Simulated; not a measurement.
# Sc6Si6Al3Mg2Na2Sb2, a composed functional: a self-consistent calculation at fixed positions

Program: an electronic-structure code (development build), plane waves with its own PAW datasets. The cell is a stack of two films. It was generated, and needn't be a real material.

## Input

Lengths are in Å, energies in eV and positions fractional. Keys for the starting density, mixing and convergence are left out.

```yaml
crystal:
  lattice:
    - [4.711786, -0.006476, 0.045681]
    - [0.485039, -4.928524, -0.060615]
    - [0.169031, 0.243854, 18.331264]
  atoms:
    - { symbol: Sc, position: [0.546059, 0.035003, 0.115733] }
    - { symbol: Sc, position: [0.23881, 0.355216, 0.31221] }
    - { symbol: Sc, position: [0.901878, 0.732019, 0.502375] }
    - { symbol: Sc, position: [0.144493, 0.628464, 0.124827] }
    - { symbol: Sc, position: [0.819552, 0.94242, 0.309226] }
    - { symbol: Sc, position: [0.455472, 0.303344, 0.494444] }
    - { symbol: Si, position: [0.003646, 0.117644, 0.180259] }
    - { symbol: Si, position: [0.7035, 0.505204, 0.365537] }
    - { symbol: Si, position: [0.340161, 0.829024, 0.554589] }
    - { symbol: Si, position: [0.63268, 0.505843, 0.068895] }
    - { symbol: Si, position: [0.296024, 0.864757, 0.243462] }
    - { symbol: Si, position: [0.964254, 0.215601, 0.450221] }
    - { symbol: Al, position: [0.971926, 0.181636, 0.029571] }
    - { symbol: Al, position: [0.667257, 0.494518, 0.215087] }
    - { symbol: Al, position: [0.293109, 0.822382, 0.409105] }
    - { symbol: Mg, position: [0.831575, 0.918569, 0.640499] }
    - { symbol: Mg, position: [0.322562, 0.433108, 0.640169] }
    - { symbol: Na, position: [0.839276, 0.45084, 0.884264] }
    - { symbol: Na, position: [0.340205, 0.930375, 0.786246] }
    - { symbol: Sb, position: [0.833359, 0.450195, 0.733622] }
    - { symbol: Sb, position: [0.319095, 0.946671, 0.929928] }
kpoints:
  mp_grid: { grid: [4, 4, 1], shift: [0.5, 0.5, 0.0] }
magnetization:
  spin_polarized: false
scf:
  occupations: { method: fermi_dirac }
  lower_state_search: "off"
hamiltonian:
  pseudopotentials: { kind: paw }
  xc: { exchange: { pbe: 0.42, rpw86: 0.58 }, correlation: pbe }
basis:
  ecutwfc: 420
```

## Result

- Free energy: -38244.8553 eV per cell, -1821.1836 eV per atom (its zero depends on the PAW datasets)
- Energy extrapolated to zero smearing: -38244.6676 eV per cell
- Valence electrons: 167
- k-points at the start of the run: 8
- Spin: not polarised

Electrons near each atom are the smooth valence density's integral over a sphere (radii in Å: Sc 1.40, Si 1.40, Al 1.40, Mg 1.40, Na 1.40, Sb 1.40). The spheres may overlap, only waves up to 11 Å⁻¹ are summed, and the values aren't ionic charges.

| Atom | Electrons |
|---|---|
| Sc 1 | 9.86 |
| Sc 2 | 9.78 |
| Sc 3 | 9.96 |
| Sc 4 | 9.85 |
| Sc 5 | 9.85 |
| Sc 6 | 9.84 |
| Si 7 | 3.89 |
| Si 8 | 3.69 |
| Si 9 | 3.56 |
| Si 10 | 3.59 |
| Si 11 | 3.89 |
| Si 12 | 3.71 |
| Al 13 | 2.26 |
| Al 14 | 2.35 |
| Al 15 | 2.33 |
| Mg 16 | 8.93 |
| Mg 17 | 9.00 |
| Na 18 | 8.29 |
| Na 19 | 8.32 |
| Sb 20 | 13.20 |
| Sb 21 | 13.13 |

Long-wave Fourier components of the smooth valence density, as its integral over the cell times exp(-iG·r), in electrons:

| h k l | d, Å | Re | Im |
|---|---|---|---|
| 0 0 1 | 18.324 | -9.53 | -1.04 |
| 0 0 2 | 9.162 | -5.44 | -6.18 |
| 0 0 3 | 6.108 | -3.25 | -0.28 |
| 0 1 0 | 4.926 | 0.49 | 2.97 |
| 0 1 -1 | 4.790 | 12.4 | 11.4 |
| 0 1 1 | 4.726 | 9.42 | -4.40 |
| 1 0 0 | 4.688 | 2.24 | -2.78 |
| 0 0 4 | 4.581 | -7.21 | 1.21 |
| 1 0 1 | 4.565 | -11.2 | -8.71 |
| 1 0 -1 | 4.518 | 0.50 | -9.20 |
| 0 1 -2 | 4.388 | 0.10 | -0.90 |
| 0 1 2 | 4.292 | 10.6 | 8.32 |
| 1 0 2 | 4.210 | -6.30 | -4.05 |
| 1 0 -2 | 4.137 | -11.0 | -8.07 |

This state isn't known to be the ground state.
